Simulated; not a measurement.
# SmCl2, PBE +U: a self-consistent calculation at fixed positions

Program: an electronic-structure code (development build), plane waves with its own PAW datasets. The cell is a known structure type with other elements put in, at an estimated volume. It was generated, and needn't be a real material.

## Input

Lengths are in Å, energies in eV and positions fractional. Keys for the starting density, mixing and convergence are left out.

```yaml
crystal:
  lattice:
    - [0.0, 3.43069207, 3.43069207]
    - [3.43069207, 0.0, 3.43069207]
    - [3.43069207, 3.43069207, 0.0]
  atoms:
    - { symbol: Sm, position: [0.0, 0.0, 0.0], spin: 6.0 }
    - { symbol: Cl, position: [0.25, 0.25, 0.25] }
    - { symbol: Cl, position: [0.75, 0.75, 0.75] }
kpoints:
  mp_grid: { grid: [5, 5, 5], shift: [0.0, 0.0, 0.0] }
magnetization:
  spin_polarized: true
scf:
  occupations: { method: gaussian, width: 0.0541 }
hamiltonian:
  pseudopotentials: { kind: paw }
  xc: pbe
  hubbard:
    projectors: all-electron-ortho-atomic
    sites: [{ species: Sm, l: f, u_eff: 3.01 }]
basis:
  ecutwfc: 420
```

## Result

- Free energy: -10410.3960 eV per cell, -3470.1320 eV per atom (its zero depends on the PAW datasets)
- Energy extrapolated to zero smearing: -10410.3960 eV per cell
- Valence electrons: 30
- k-points at the start of the run: 10
- Spin: collinear
- Total spin moment of the cell: about 6.0 μB

Electrons near each atom are the smooth valence density's integral over a sphere (radii in Å: Sm 1.40, Cl 1.28). The spheres may overlap, only waves up to 11 Å⁻¹ are summed, and the values aren't ionic charges. The spin moments are the program's own, from other spheres that don't overlap.

| Atom | Electrons | Spin moment, μB |
|---|---|---|
| Sm 1 | 13.77 | 5.87 |
| Cl 2 | 6.28 | -0.01 |
| Cl 3 | 6.28 | -0.01 |

Eigenvalues of the Hubbard occupation matrices (spin up; spin down):

- Sm 1 4f: 0.01 0.99 0.99 0.99 0.99 0.99 0.99; 0.00 0.00 0.00 0.00 0.00 0.00 0.01

Long-wave Fourier components of the smooth valence density, as the integral over the cell of the density times exp(-iG·r), in electrons:

| h k l | d, Å | Re | Im |
|---|---|---|---|
| 0 0 1 | 3.961 | 11.0 | 0.00 |
| 0 1 0 | 3.961 | 11.0 | 0.00 |
| 1 0 0 | 3.961 | 11.0 | 0.00 |
| 1 1 1 | 3.961 | 11.0 | 0.00 |
| 0 1 1 | 3.431 | 1.51 | 0.00 |
| 1 0 1 | 3.431 | 1.51 | 0.00 |
| 1 1 0 | 3.431 | 1.51 | 0.00 |
| 0 1 -1 | 2.426 | 11.9 | 0.00 |
| 1 0 -1 | 2.426 | 11.9 | 0.00 |
| 1 1 2 | 2.426 | 11.9 | 0.00 |
| 1 -1 0 | 2.426 | 11.9 | 0.00 |
| 1 2 1 | 2.426 | 11.9 | 0.00 |
| 2 1 1 | 2.426 | 11.9 | 0.00 |
| 0 1 2 | 2.069 | 5.62 | 0.00 |

This state isn't known to be the ground state. An open f shell has many self-consistent states, and a run often ends in a higher one.
